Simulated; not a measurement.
# HgF5Rb, a composed functional: a self-consistent calculation at fixed positions

Program: an electronic-structure code (development build), plane waves with its own PAW datasets. The cell is a known structure type with other elements put in, at an estimated volume. It was generated, and needn't be a real material.

## Input

Lengths are in Å, energies in eV and positions fractional. Keys for the starting density, mixing and convergence are left out.

```yaml
crystal:
  lattice:
    - [6.210302, 0.0, 0.0]
    - [0.036066, 5.585345, 0.0]
    - [-0.634043, -1.253346, 3.914128]
  atoms:
    - { symbol: Hg, position: [0.0, 0.0, 0.0] }
    - { symbol: F, position: [0.1389, 0.2717, 0.8031] }
    - { symbol: F, position: [0.8611, 0.7283, 0.1969] }
    - { symbol: F, position: [0.5, 0.5, 0.5] }
    - { symbol: F, position: [0.686, 0.1416, 0.8871] }
    - { symbol: F, position: [0.314, 0.8584, 0.1129] }
    - { symbol: Rb, position: [0.5, 0.5, 0.0] }
kpoints:
  mp_grid: { grid: [2, 2, 3], shift: [0, 0, 0] }
magnetization:
  spin_polarized: false
scf:
  occupations: { method: fermi_dirac }
hamiltonian:
  pseudopotentials: { kind: paw }
  xc:
    exchange: pbe
    correlation: pbe
    exx: [{ coeff: 0.378, omega: 0.47 }, { coeff: 0.081 }]
basis:
  ecutwfc: 420
```

## Result

The hybrid ran on the mesh above. Its free energy and density were then corrected to a 3×4×5 mesh, by adding the change that a PBE run showed between the two meshes.

- Free energy: -21119.7483 eV per cell, -3017.1069 eV per atom (its zero depends on the PAW datasets)
- Valence electrons: 64
- k-points at the start of the run: 8
- Spin: not polarised

Electrons near each atom are the smooth valence density's integral over a sphere (radii in Å: Hg 1.40, F 0.96, Rb 1.40). The spheres may overlap, only waves up to 11 Å⁻¹ are summed, and the values aren't ionic charges.

| Atom | Electrons |
|---|---|
| Hg 1 | 18.30 |
| F 2 | 6.63 |
| F 3 | 6.63 |
| F 4 | 6.65 |
| F 5 | 6.65 |
| F 6 | 6.65 |
| Rb 7 | 7.77 |

Long-wave Fourier components of the smooth valence density, as its integral over the cell times exp(-iG·r), in electrons:

| h k l | d, Å | Re | Im |
|---|---|---|---|
| 1 0 0 | 6.132 | 6.80 | 0.00 |
| 0 1 0 | 5.319 | 9.88 | 0.00 |
| 1 -1 0 | 4.105 | 23.2 | 0.00 |
| 1 1 0 | 3.937 | 21.6 | 0.00 |
| 0 0 1 | 3.914 | 27.3 | 0.00 |
| 0 1 -1 | 3.744 | 2.78 | 0.00 |
| 1 0 -1 | 3.564 | 12.3 | 0.00 |
| 1 1 -1 | 3.384 | 14.1 | 0.00 |
| 1 0 1 | 3.086 | 14.3 | 0.00 |
| 2 0 0 | 3.066 | 12.7 | 0.00 |
| 1 -1 1 | 3.036 | -4.16 | 0.00 |
| 0 1 1 | 2.775 | 32.7 | 0.00 |
| 2 -1 0 | 2.706 | 14.2 | 0.00 |
| 1 -1 -1 | 2.665 | 13.4 | 0.00 |

This state isn't known to be the ground state.
